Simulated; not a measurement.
# Ca2Cl2F2, PBE: a self-consistent calculation at fixed positions

Program: an electronic-structure code (development build), plane waves with its own PAW datasets. The cell is strained, with displaced atoms. It was generated, and needn't be a real material.

## Input

Lengths are in Å, energies in eV and positions fractional. Keys for the starting density, mixing and convergence are left out.

```yaml
crystal:
  lattice:
    - [3.838922, 0.026203, 0.001012]
    - [0.026203, 3.79493, 0.017447]
    - [0.001771, 0.030547, 6.64376]
  atoms:
    - { symbol: Ca, position: [0.247629, 0.261282, 0.188549] }
    - { symbol: Ca, position: [0.752352, 0.755178, 0.797798] }
    - { symbol: Cl, position: [0.26501, 0.241159, 0.653972] }
    - { symbol: Cl, position: [0.739862, 0.742152, 0.362891] }
    - { symbol: F, position: [0.750241, 0.240149, 0.992292] }
    - { symbol: F, position: [0.265738, 0.747069, 0.007408] }
kpoints:
  mp_grid: { grid: [5, 5, 3], shift: [0.5, 0.0, 0.0] }
magnetization:
  spin_polarized: false
scf:
  occupations: { method: fermi_dirac }
  lower_state_search: "off"
hamiltonian:
  pseudopotentials: { kind: paw }
  xc: pbe
basis:
  ecutwfc: 420
```

## Result

- Free energy: -7422.5978 eV per cell, -1237.0996 eV per atom (its zero depends on the PAW datasets)
- Energy extrapolated to zero smearing: -7422.5978 eV per cell
- Valence electrons: 48
- k-points at the start of the run: 38
- Spin: not polarised

Electrons near each atom are the smooth valence density's integral over a sphere (radii in Å: Ca 1.40, Cl 1.28, F 0.96). The spheres may overlap, only waves up to 11 Å⁻¹ are summed, and the values aren't ionic charges.

| Atom | Electrons |
|---|---|
| Ca 1 | 8.53 |
| Ca 2 | 8.51 |
| Cl 3 | 6.30 |
| Cl 4 | 6.29 |
| F 5 | 6.76 |
| F 6 | 6.76 |

Long-wave Fourier components of the smooth valence density, as its integral over the cell times exp(-iG·r), in electrons:

| h k l | d, Å | Re | Im |
|---|---|---|---|
| 0 0 1 | 6.644 | 11.7 | 0.66 |
| 1 0 0 | 3.839 | -1.14 | 0.04 |
| 0 1 0 | 3.795 | 0.04 | 0.03 |
| 1 0 1 | 3.324 | -5.69 | -0.91 |
| 1 0 -1 | 3.323 | 5.46 | -0.72 |
| 0 0 2 | 3.322 | 0.11 | -0.57 |
| 0 1 1 | 3.308 | -4.29 | 0.14 |
| 0 1 -1 | 3.282 | 4.58 | -1.76 |
| 1 1 0 | 2.717 | -5.95 | 0.20 |
| 1 -1 0 | 2.680 | 5.76 | 1.06 |
| 1 1 1 | 2.521 | 9.56 | -0.12 |
| 1 0 2 | 2.512 | -12.5 | 0.14 |
| 1 0 -2 | 2.511 | 11.5 | -0.06 |
| 0 1 2 | 2.511 | -9.81 | 0.12 |

This state isn't known to be the ground state.
